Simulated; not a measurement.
# Sr2In2S4O2, a composed functional: a self-consistent calculation at fixed positions

Program: an electronic-structure code (development build), plane waves with its own PAW datasets. The cell is a known structure type with other elements put in, at an estimated volume, with no exact symmetry. It was generated, and needn't be a real material.

## Input

Lengths are in Å, energies in eV and positions fractional. Keys for the starting density, mixing and convergence are left out.

```yaml
crystal:
  lattice:
    - [4.19860131, -0.00891858, 0.01723379]
    - [-0.0089216, 4.03009115, -0.02917223]
    - [0.05495693, -0.09299436, 13.54900084]
  atoms:
    - { symbol: Sr, position: [0.272137, 0.263872, 0.100766] }
    - { symbol: Sr, position: [0.711939, 0.754083, 0.917383] }
    - { symbol: In, position: [0.202187, 0.278949, 0.598232] }
    - { symbol: In, position: [0.796244, 0.75314, 0.384446] }
    - { symbol: S, position: [0.194689, 0.224857, 0.397552] }
    - { symbol: S, position: [0.721134, 0.809746, 0.587265] }
    - { symbol: S, position: [0.312352, 0.274315, 0.79516] }
    - { symbol: S, position: [0.704431, 0.798357, 0.197784] }
    - { symbol: O, position: [0.701075, 0.221635, 0.992383] }
    - { symbol: O, position: [0.280442, 0.767048, 0.989667] }
kpoints:
  mp_grid: { grid: [4, 5, 2], shift: [0.5, 0.5, 0.5] }
magnetization:
  spin_polarized: false
scf:
  occupations: { method: fermi_dirac }
  lower_state_search: "off"
hamiltonian:
  pseudopotentials: { kind: paw }
  xc: { exchange: { pbe: 0.19, rpw86: 0.81 }, correlation: pbe }
basis:
  ecutwfc: 420
```

## Result

- Free energy: -23226.4079 eV per cell, -2322.6408 eV per atom (its zero depends on the PAW datasets)
- Energy extrapolated to zero smearing: -23226.2670 eV per cell
- Valence electrons: 82
- k-points at the start of the run: 20
- Spin: not polarised

Electrons near each atom are the smooth valence density's integral over a sphere (radii in Å: Sr 1.40, In 1.40, S 1.32, O 0.95). The spheres may overlap, only waves up to 11 Å⁻¹ are summed, and the values aren't ionic charges.

| Atom | Electrons |
|---|---|
| Sr 1 | 8.11 |
| Sr 2 | 8.45 |
| In 3 | 11.22 |
| In 4 | 11.32 |
| S 5 | 5.25 |
| S 6 | 5.18 |
| S 7 | 5.02 |
| S 8 | 5.20 |
| O 9 | 5.57 |
| O 10 | 5.57 |

Long-wave Fourier components of the smooth valence density, as its integral over the cell times exp(-iG·r), in electrons:

| h k l | d, Å | Re | Im |
|---|---|---|---|
| 0 0 1 | 13.548 | 2.22 | -1.67 |
| 0 0 2 | 6.774 | 18.5 | 1.11 |
| 0 0 3 | 4.516 | 11.9 | 3.45 |
| 1 0 0 | 4.199 | -1.52 | 0.22 |
| 0 1 0 | 4.030 | 2.21 | -0.02 |
| 1 0 1 | 4.019 | -2.76 | -1.42 |
| 1 0 -1 | 4.001 | -17.1 | 2.63 |
| 0 1 -1 | 3.877 | -6.44 | 2.96 |
| 0 1 1 | 3.848 | 8.25 | -0.74 |
| 1 0 2 | 3.582 | -16.3 | 0.91 |
| 1 0 -2 | 3.556 | 15.8 | -1.04 |
| 0 1 -2 | 3.485 | 18.0 | -0.75 |
| 0 1 2 | 3.442 | -15.6 | 1.03 |
| 0 0 4 | 3.387 | -14.2 | 0.07 |

This state isn't known to be the ground state.
